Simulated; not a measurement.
# Co3IrB2, r2SCAN: a self-consistent calculation at fixed positions

Program: an electronic-structure code (development build), plane waves with its own PAW datasets. The cell is a crystal's, with a point defect. It was generated, and needn't be a real material.

## Input

Lengths are in Å, energies in eV and positions fractional. Keys for the starting density, mixing and convergence are left out.

```yaml
crystal:
  lattice:
    - [-2.608082, 2.514658, 2.087008]
    - [2.497651, -2.62486, 2.086736]
    - [2.541064, 2.557842, -2.217997]
  atoms:
    - { symbol: Co, position: [0.631086, 0.157448, 0.815356] }
    - { symbol: Co, position: [0.18143, 0.348674, 0.539563] }
    - { symbol: Co, position: [0.313328, 0.81816, 0.165895] }
    - { symbol: Ir, position: [0.837181, 0.661927, 0.518962] }
    - { symbol: B, position: [0.236088, 0.251594, 0.008267] }
    - { symbol: B, position: [0.73797, 0.721804, 0.00577] }
kpoints:
  mp_grid: { grid: [6, 6, 5], shift: [0.0, 0.0, 0.0] }
magnetization:
  spin_polarized: false
scf:
  occupations: { method: gaussian, width: 0.187 }
  lower_state_search: "off"
hamiltonian:
  pseudopotentials: { kind: paw }
  xc: r2scan
basis:
  ecutwfc: 500
```

## Result

- Free energy: -27656.1183 eV per cell, -4609.3530 eV per atom (its zero depends on the PAW datasets)
- Energy extrapolated to zero smearing: -27656.0477 eV per cell
- Valence electrons: 74
- k-points at the start of the run: 92
- Spin: not polarised

Electrons near each atom are the smooth valence density's integral over a sphere (radii in Å: Co 1.39, Ir 1.40, B 1.15). The spheres may overlap, only waves up to 11 Å⁻¹ are summed, and the values aren't ionic charges.

| Atom | Electrons |
|---|---|
| Co 1 | 17.58 |
| Co 2 | 17.77 |
| Co 3 | 17.54 |
| Ir 4 | 16.80 |
| B 5 | 3.40 |
| B 6 | 3.37 |

Long-wave Fourier components of the smooth valence density, as its integral over the cell times exp(-iG·r), in electrons:

| h k l | d, Å | Re | Im |
|---|---|---|---|
| 1 -1 0 | 3.622 | -11.7 | -1.15 |
| 0 0 1 | 3.520 | -8.83 | 5.30 |
| 0 1 -1 | 3.305 | -3.60 | 3.55 |
| 1 0 -1 | 3.296 | 0.48 | 1.98 |
| 1 0 0 | 3.136 | -2.98 | -5.35 |
| 0 1 0 | 3.127 | -0.80 | -0.77 |
| 1 -1 1 | 2.533 | -17.7 | -1.99 |
| 1 -1 -1 | 2.516 | -17.3 | -4.64 |
| 1 1 -1 | 2.083 | 34.3 | 4.88 |
| 0 1 -2 | 2.032 | -24.6 | -4.72 |
| 1 -2 1 | 2.026 | 27.0 | -1.61 |
| 1 0 -2 | 2.025 | 28.8 | 0.85 |
| 2 -1 -1 | 2.021 | -23.6 | -3.62 |
| 2 -1 0 | 1.986 | 26.1 | 1.78 |

This state isn't known to be the ground state.
